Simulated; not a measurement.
# YZn, PBE: a self-consistent calculation at fixed positions

Program: an electronic-structure code (development build), plane waves with its own PAW datasets. The cell matches entry 1539459 of the Crystallography Open Database, at 1.042 times its volume per atom.

## Input

Lengths are in Å, energies in eV and positions fractional. Keys for the starting density, mixing and convergence are left out.

```yaml
crystal:
  lattice:
    - [3.609647, 0.0, 0.0]
    - [0.0, 3.609647, 0.0]
    - [0.0, 0.0, 3.609647]
  atoms:
    - { symbol: "Y", position: [0.0, 0.0, 0.0] }
    - { symbol: Zn, position: [0.5, 0.5, 0.5] }
kpoints:
  mp_grid: { grid: [5, 5, 5], shift: [0.5, 0.5, 0.5] }
magnetization:
  spin_polarized: false
scf:
  occupations: { method: fermi_dirac }
  lower_state_search: "off"
hamiltonian:
  pseudopotentials: { kind: paw }
  xc: pbe
basis:
  ecutwfc: 420
```

## Result

- Free energy: -7168.4697 eV per cell, -3584.2348 eV per atom (its zero depends on the PAW datasets)
- Energy extrapolated to zero smearing: -7168.4341 eV per cell
- Valence electrons: 23
- k-points at the start of the run: 10
- Spin: not polarised

Electrons near each atom are the smooth valence density's integral over a sphere (radii in Å: Y 1.40, Zn 1.40). The spheres may overlap, only waves up to 11 Å⁻¹ are summed, and the values aren't ionic charges.

| Atom | Electrons |
|---|---|
| Y 1 | 8.88 |
| Zn 2 | 11.17 |

Long-wave Fourier components of the smooth valence density, as its integral over the cell times exp(-iG·r), in electrons:

| h k l | d, Å | Re | Im |
|---|---|---|---|
| 0 0 1 | 3.610 | -3.01 | 0.00 |
| 0 1 0 | 3.610 | -3.01 | 0.00 |
| 1 0 0 | 3.610 | -3.01 | 0.00 |
| 0 1 1 | 2.552 | 11.8 | 0.00 |
| 0 1 -1 | 2.552 | 11.8 | 0.00 |
| 1 0 1 | 2.552 | 11.8 | 0.00 |
| 1 0 -1 | 2.552 | 11.8 | 0.00 |
| 1 1 0 | 2.552 | 11.8 | 0.00 |
| 1 -1 0 | 2.552 | 11.8 | 0.00 |
| 1 1 1 | 2.084 | -3.35 | 0.00 |
| 1 1 -1 | 2.084 | -3.35 | 0.00 |
| 1 -1 1 | 2.084 | -3.35 | 0.00 |
| 1 -1 -1 | 2.084 | -3.35 | 0.00 |
| 0 0 2 | 1.805 | 8.08 | 0.00 |

This state isn't known to be the ground state.
